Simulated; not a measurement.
# GeTe, PBEsol: a self-consistent calculation at fixed positions

Program: an electronic-structure code (development build), plane waves with its own PAW datasets. The cell matches entry 1539475 of the Crystallography Open Database, at 1.030 times its volume per atom.

## Input

Lengths are in Å, energies in eV and positions fractional. Keys for the starting density, mixing and convergence are left out.

```yaml
crystal:
  lattice:
    - [0.0, 3.0360665, 3.0360665]
    - [3.0360665, 0.0, 3.0360665]
    - [3.0360665, 3.0360665, 0.0]
  atoms:
    - { symbol: Ge, position: [0.0, 0.0, 0.0] }
    - { symbol: Te, position: [0.5, 0.5, 0.5] }
kpoints:
  mp_grid: { grid: [5, 5, 5], shift: [0.0, 0.0, 0.0] }
magnetization:
  spin_polarized: false
scf:
  occupations: { method: tetrahedron }
  lower_state_search: "off"
hamiltonian:
  pseudopotentials: { kind: paw }
  xc: pbesol
basis:
  ecutwfc: 420
```

## Result

- Free energy: -11155.1256 eV per cell, -5577.5628 eV per atom (its zero depends on the PAW datasets)
- Valence electrons: 30
- k-points at the start of the run: 10
- Spin: not polarised

Electrons near each atom are the smooth valence density's integral over a sphere (radii in Å: Ge 1.40, Te 1.40). The spheres may overlap, only waves up to 11 Å⁻¹ are summed, and the values aren't ionic charges.

| Atom | Electrons |
|---|---|
| Ge 1 | 12.48 |
| Te 2 | 14.04 |

Long-wave Fourier components of the smooth valence density, as its integral over the cell times exp(-iG·r), in electrons:

| h k l | d, Å | Re | Im |
|---|---|---|---|
| 0 0 1 | 3.506 | -0.23 | 0.00 |
| 0 1 0 | 3.506 | -0.23 | 0.00 |
| 1 0 0 | 3.506 | -0.23 | 0.00 |
| 1 1 1 | 3.506 | -0.23 | 0.00 |
| 0 1 1 | 3.036 | 19.1 | 0.00 |
| 1 0 1 | 3.036 | 19.1 | 0.00 |
| 1 1 0 | 3.036 | 19.1 | 0.00 |
| 0 1 -1 | 2.147 | 14.2 | 0.00 |
| 1 0 -1 | 2.147 | 14.2 | 0.00 |
| 1 1 2 | 2.147 | 14.2 | 0.00 |
| 1 2 1 | 2.147 | 14.2 | 0.00 |
| 1 -1 0 | 2.147 | 14.2 | 0.00 |
| 2 1 1 | 2.147 | 14.2 | 0.00 |
| 1 1 -1 | 1.831 | 1.52 | 0.00 |

This state isn't known to be the ground state.
